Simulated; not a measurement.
# Fe4O8Ag4, PBE +U: a self-consistent calculation at fixed positions

Program: an electronic-structure code (development build), plane waves with its own PAW datasets. The cell matches entry 2105341 of the Crystallography Open Database, at 0.989 times its volume per atom.

## Input

Lengths are in Å, energies in eV and positions fractional. Keys for the starting density, mixing and convergence are left out.

```yaml
crystal:
  lattice:
    - [3.02780412, 0.0, 12.349336]
    - [-1.51390206, 2.62215409, 0.0]
    - [3.02780412, 0.0, -12.349336]
  atoms:
    - { symbol: Fe, position: [0.0, 0.0, 0.0] }
    - { symbol: Fe, position: [0.5, 0.0, 0.5] }
    - { symbol: Fe, position: [0.25, 0.0, 0.75] }
    - { symbol: Fe, position: [0.75, 0.0, 0.25] }
    - { symbol: O, position: [0.2083, 0.6667, 0.125] }
    - { symbol: O, position: [0.7083, 0.6667, 0.625] }
    - { symbol: O, position: [0.12495, 0.3333, 0.54165] }
    - { symbol: O, position: [0.62495, 0.3333, 0.04165] }
    - { symbol: O, position: [0.375, 0.6667, 0.9583] }
    - { symbol: O, position: [0.875, 0.6667, 0.4583] }
    - { symbol: O, position: [0.2917, 0.3334, 0.375] }
    - { symbol: O, position: [0.7917, 0.3334, 0.875] }
    - { symbol: Ag, position: [0.29165, 0.6667, 0.04165] }
    - { symbol: Ag, position: [0.79165, 0.6667, 0.54165] }
    - { symbol: Ag, position: [0.2083, 0.3333, 0.4583] }
    - { symbol: Ag, position: [0.7083, 0.3333, 0.9583] }
kpoints:
  mp_grid: { grid: [4, 7, 4], shift: [0.0, 0.0, 0.0] }
magnetization:
  spin_polarized: true
scf:
  occupations: { method: fermi_dirac }
hamiltonian:
  pseudopotentials: { kind: paw }
  xc: pbe
  hubbard:
    projectors: all-electron-ortho-atomic
    sites: [{ species: Fe, l: d, u_eff: 2.13 }]
basis:
  ecutwfc: 420
```

## Result

- Free energy: -52813.0166 eV per cell, -3300.8135 eV per atom (its zero depends on the PAW datasets)
- Energy extrapolated to zero smearing: -52813.0079 eV per cell
- Valence electrons: 188
- k-points at the start of the run: 58 (the crystal's symmetry wasn't imposed)
- Spin: collinear
- Total spin moment of the cell: about 0.0 μB

Electrons near each atom are the smooth valence density's integral over a sphere (radii in Å: Fe 1.40, O 0.95, Ag 1.40). The spheres may overlap, only waves up to 11 Å⁻¹ are summed, and the values aren't ionic charges. The spin moments are the program's own, from other spheres that don't overlap.

| Atom | Electrons | Spin moment, μB |
|---|---|---|
| Fe 1 | 15.80 | 3.81 |
| Fe 2 | 15.80 | -3.81 |
| Fe 3 | 15.80 | -3.81 |
| Fe 4 | 15.80 | 3.81 |
| O 5 | 5.71 | 0.09 |
| O 6 | 5.71 | -0.09 |
| O 7 | 5.71 | -0.09 |
| O 8 | 5.71 | 0.09 |
| O 9 | 5.71 | -0.09 |
| O 10 | 5.71 | 0.09 |
| O 11 | 5.71 | -0.09 |
| O 12 | 5.71 | 0.09 |
| Ag 13 | 18.17 | 0.00 |
| Ag 14 | 18.17 | 0.00 |
| Ag 15 | 18.17 | 0.00 |
| Ag 16 | 18.17 | 0.00 |

Long-wave Fourier components of the smooth valence density, as its integral over the cell times exp(-iG·r), in electrons:

| h k l | d, Å | Re | Im |
|---|---|---|---|
| 2 0 -2 | 6.175 | 12.0 | 0.00 |
| 4 0 -4 | 3.087 | 78.9 | 0.00 |
| 1 0 1 | 2.622 | 2.45 | -0.01 |
| 1 -1 1 | 2.622 | 2.45 | -0.01 |
| 0 1 0 | 2.622 | 2.46 | 0.00 |
| 0 0 2 | 2.565 | 52.1 | 0.02 |
| 0 1 -2 | 2.565 | -52.1 | 0.02 |
| 2 0 0 | 2.565 | -52.1 | -0.01 |
| 2 -1 0 | 2.565 | 52.1 | 0.02 |
| 1 -1 -1 | 2.565 | -52.1 | 0.00 |
| 1 1 -1 | 2.565 | 52.1 | 0.00 |
| 1 0 -3 | 2.413 | 52.4 | 0.00 |
| 1 1 -3 | 2.413 | 52.4 | 0.00 |
| 3 0 -1 | 2.413 | 52.4 | 0.01 |

This state isn't known to be the ground state.
